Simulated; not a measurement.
# Zr2I2Co2, LDA: a self-consistent calculation at fixed positions

Program: an electronic-structure code (development build), plane waves with its own PAW datasets. The cell is a known structure type with other elements put in, at an estimated volume. It was generated, and needn't be a real material.

## Input

Lengths are in Å, energies in eV and positions fractional. Keys for the starting density, mixing and convergence are left out.

```yaml
crystal:
  lattice:
    - [5.646982, 0.0, 0.0]
    - [0.0, 5.441057, 0.0]
    - [0.0, 0.0, 9.52422]
  atoms:
    - { symbol: Zr, position: [0.0, 0.0, 0.5498] }
    - { symbol: Zr, position: [0.5, 0.5, 0.4502] }
    - { symbol: I, position: [0.0, 0.0, 0.0127] }
    - { symbol: I, position: [0.5, 0.5, 0.9873] }
    - { symbol: Co, position: [0.0, 0.5, 0.2725] }
    - { symbol: Co, position: [0.5, 0.0, 0.7275] }
kpoints:
  mp_grid: { grid: [3, 4, 2], shift: [0.5, 0.5, 0.5] }
magnetization:
  spin_polarized: false
scf:
  occupations: { method: gaussian, width: 0.0359 }
  lower_state_search: "off"
hamiltonian:
  pseudopotentials: { kind: paw }
  xc: lda
basis:
  ecutwfc: 420
```

## Result

- Free energy: -32976.6160 eV per cell, -5496.1027 eV per atom (its zero depends on the PAW datasets)
- Energy extrapolated to zero smearing: -32976.6153 eV per cell
- Valence electrons: 92
- k-points at the start of the run: 4
- Spin: not polarised

Electrons near each atom are the smooth valence density's integral over a sphere (radii in Å: Zr 1.40, I 1.40, Co 1.39). The spheres may overlap, only waves up to 11 Å⁻¹ are summed, and the values aren't ionic charges.

| Atom | Electrons |
|---|---|
| Zr 1 | 9.54 |
| Zr 2 | 9.54 |
| I 3 | 14.92 |
| I 4 | 14.92 |
| Co 5 | 15.80 |
| Co 6 | 15.80 |

Long-wave Fourier components of the smooth valence density, as its integral over the cell times exp(-iG·r), in electrons:

| h k l | d, Å | Re | Im |
|---|---|---|---|
| 0 0 1 | 9.524 | 6.69 | 0.00 |
| 1 0 1 | 4.857 | 0.00 | -26.5 |
| 1 0 -1 | 4.857 | 0.00 | 26.5 |
| 0 0 2 | 4.762 | 12.3 | 0.00 |
| 0 1 1 | 4.724 | 0.00 | 32.3 |
| 0 1 -1 | 4.724 | 0.00 | -32.3 |
| 1 1 0 | 3.918 | 11.2 | 0.00 |
| 1 -1 0 | 3.918 | 11.2 | 0.00 |
| 1 0 2 | 3.640 | 0.00 | -3.75 |
| 1 0 -2 | 3.640 | 0.00 | 3.75 |
| 1 1 1 | 3.623 | 14.0 | 0.00 |
| 1 1 -1 | 3.623 | 14.0 | 0.00 |
| 1 -1 1 | 3.623 | 14.0 | 0.00 |
| 1 -1 -1 | 3.623 | 14.0 | 0.00 |

This state isn't known to be the ground state.
